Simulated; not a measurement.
# Rh2S4, r2SCAN: a self-consistent calculation at fixed positions

Program: an electronic-structure code (development build), plane waves with its own PAW datasets. The cell is disordered. It was generated, and needn't be a real material.

## Input

Lengths are in Å, energies in eV and positions fractional. Keys for the starting density, mixing and convergence are left out.

```yaml
crystal:
  lattice:
    - [4.208162, 0.321435, 0.395762]
    - [-0.393599, 5.236217, 0.149168]
    - [0.240162, 0.785683, 4.72994]
  atoms:
    - { symbol: Rh, position: [0.263984, 0.080649, 0.895019] }
    - { symbol: Rh, position: [0.744823, 0.68966, 0.014043] }
    - { symbol: S, position: [0.806552, 0.351354, 0.656906] }
    - { symbol: S, position: [0.462534, 0.250539, 0.331732] }
    - { symbol: S, position: [0.97256, 0.96415, 0.465753] }
    - { symbol: S, position: [0.43006, 0.692512, 0.543591] }
kpoints:
  mp_grid: { grid: [4, 4, 4], shift: [0.0, 0.5, 0.5] }
magnetization:
  spin_polarized: false
scf:
  occupations: { method: fermi_dirac, width: 0.0314 }
  lower_state_search: "off"
hamiltonian:
  pseudopotentials: { kind: paw }
  xc: r2scan
total_charge: -1
basis:
  ecutwfc: 500
```

## Result

- Free energy: -16437.3904 eV per cell, -2739.5651 eV per atom (its zero depends on the PAW datasets)
- Energy extrapolated to zero smearing: -16437.3800 eV per cell
- Valence electrons: 59
- k-points at the start of the run: 32
- Spin: not polarised

Electrons near each atom are the smooth valence density's integral over a sphere (radii in Å: Rh 1.40, S 1.32). The spheres may overlap, only waves up to 11 Å⁻¹ are summed, and the values aren't ionic charges.

| Atom | Electrons |
|---|---|
| Rh 1 | 16.09 |
| Rh 2 | 16.04 |
| S 3 | 5.39 |
| S 4 | 5.34 |
| S 5 | 5.32 |
| S 6 | 5.29 |

Long-wave Fourier components of the smooth valence density, as its integral over the cell times exp(-iG·r), in electrons:

| h k l | d, Å | Re | Im |
|---|---|---|---|
| 0 1 0 | 5.158 | 7.31 | 3.47 |
| 0 0 1 | 4.658 | 12.3 | 7.34 |
| 1 0 0 | 4.187 | -3.73 | 1.78 |
| 0 1 1 | 3.837 | 6.48 | 10.6 |
| 1 0 1 | 3.388 | 5.02 | 3.50 |
| 1 -1 0 | 3.293 | 16.0 | -15.2 |
| 1 1 0 | 3.211 | -11.2 | -14.3 |
| 0 1 -1 | 3.172 | -0.21 | 1.46 |
| 1 1 1 | 2.997 | -9.27 | -11.8 |
| 1 0 -1 | 2.897 | -5.92 | 0.70 |
| 1 -1 1 | 2.691 | 14.6 | -11.9 |
| 1 -1 -1 | 2.686 | 7.92 | -9.96 |
| 0 2 0 | 2.579 | -4.03 | -12.9 |
| 0 2 1 | 2.462 | 1.28 | -8.74 |

This state isn't known to be the ground state.
